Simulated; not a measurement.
# Pt8Bi16, PBE: a self-consistent calculation at fixed positions

Program: an electronic-structure code (development build), plane waves with its own PAW datasets. The cell is disordered. It was generated, and needn't be a real material.

## Input

Lengths are in Å, energies in eV and positions fractional. Keys for the starting density, mixing and convergence are left out.

```yaml
crystal:
  lattice:
    - [7.868051, -0.775771, 0.083748]
    - [-0.795294, 8.258953, -2.868435]
    - [0.24374, -0.63961, 10.466187]
  atoms:
    - { symbol: Pt, position: [0.141164, 0.722203, 0.138599] }
    - { symbol: Pt, position: [0.778082, 0.550477, 0.106363] }
    - { symbol: Pt, position: [0.929748, 0.668294, 0.38818] }
    - { symbol: Pt, position: [0.307795, 0.813715, 0.849715] }
    - { symbol: Pt, position: [0.284618, 0.128486, 0.105624] }
    - { symbol: Pt, position: [0.307812, 0.429516, 0.993023] }
    - { symbol: Pt, position: [0.148181, 0.071412, 0.416061] }
    - { symbol: Pt, position: [0.874104, 0.466608, 0.561113] }
    - { symbol: Bi, position: [0.722694, 0.266368, 0.207792] }
    - { symbol: Bi, position: [0.919467, 0.971328, 0.142732] }
    - { symbol: Bi, position: [0.587566, 0.116949, 0.901327] }
    - { symbol: Bi, position: [0.765105, 0.976417, 0.448278] }
    - { symbol: Bi, position: [0.669938, 0.766687, 0.630697] }
    - { symbol: Bi, position: [0.497524, 0.346032, 0.466466] }
    - { symbol: Bi, position: [0.468367, 0.974615, 0.261605] }
    - { symbol: Bi, position: [0.465112, 0.545327, 0.281783] }
    - { symbol: Bi, position: [0.371766, 0.034968, 0.627783] }
    - { symbol: Bi, position: [0.030564, 0.955295, 0.76732] }
    - { symbol: Bi, position: [0.239999, 0.65017, 0.540042] }
    - { symbol: Bi, position: [0.245663, 0.425227, 0.707652] }
    - { symbol: Bi, position: [0.939377, 0.662955, 0.869761] }
    - { symbol: Bi, position: [0.944218, 0.310755, 0.867672] }
    - { symbol: Bi, position: [0.583124, 0.72921, 0.984823] }
    - { symbol: Bi, position: [0.616513, 0.381318, 0.75774] }
kpoints:
  mp_grid: { grid: [3, 3, 2], shift: [0.0, 0.0, 0.5] }
magnetization:
  spin_polarized: false
scf:
  occupations: { method: methfessel_paxton, width: 0.1352 }
  lower_state_search: "off"
hamiltonian:
  pseudopotentials: { kind: paw }
  xc: pbe
basis:
  ecutwfc: 420
```

## Result

- Free energy: -298520.4048 eV per cell, -12438.3502 eV per atom (its zero depends on the PAW datasets)
- Energy extrapolated to zero smearing: -298520.4055 eV per cell
- Valence electrons: 384
- k-points at the start of the run: 9
- Spin: not polarised

Electrons near each atom are the smooth valence density's integral over a sphere (radii in Å: Pt 1.40, Bi 1.40). The spheres may overlap, only waves up to 11 Å⁻¹ are summed, and the values aren't ionic charges.

| Atom | Electrons |
|---|---|
| Pt 1 | 16.65 |
| Pt 2 | 16.77 |
| Pt 3 | 16.66 |
| Pt 4 | 16.80 |
| Pt 5 | 16.65 |
| Pt 6 | 16.70 |
| Pt 7 | 16.69 |
| Pt 8 | 16.75 |
| Bi 9 | 12.78 |
| Bi 10 | 12.78 |
| Bi 11 | 12.80 |
| Bi 12 | 12.75 |
| Bi 13 | 12.76 |
| Bi 14 | 12.85 |
| Bi 15 | 12.82 |
| Bi 16 | 12.73 |
| Bi 17 | 12.82 |
| Bi 18 | 12.80 |
| Bi 19 | 12.80 |
| Bi 20 | 12.81 |
| Bi 21 | 12.86 |
| Bi 22 | 12.84 |
| Bi 23 | 12.82 |
| Bi 24 | 12.90 |

Long-wave Fourier components of the smooth valence density, as its integral over the cell times exp(-iG·r), in electrons:

| h k l | d, Å | Re | Im |
|---|---|---|---|
| 0 0 1 | 9.672 | 13.1 | 2.56 |
| 0 1 0 | 7.960 | -13.5 | 20.6 |
| 0 1 -1 | 7.793 | -6.00 | 15.0 |
| 1 0 0 | 7.764 | -3.41 | -6.19 |
| 1 0 -1 | 6.162 | -14.5 | -8.67 |
| 1 -1 0 | 6.157 | -3.25 | -49.2 |
| 1 -1 1 | 5.975 | -22.7 | -8.57 |
| 1 0 1 | 5.953 | 3.83 | -7.39 |
| 0 1 1 | 5.236 | -1.76 | -11.7 |
| 1 1 -1 | 5.123 | -0.35 | 2.51 |
| 1 1 0 | 5.106 | -2.05 | 4.41 |
| 0 1 -2 | 5.094 | -19.2 | -6.48 |
| 0 0 2 | 4.836 | 9.92 | -4.85 |
| 1 -1 -1 | 4.656 | 10.6 | 19.2 |

This state isn't known to be the ground state.
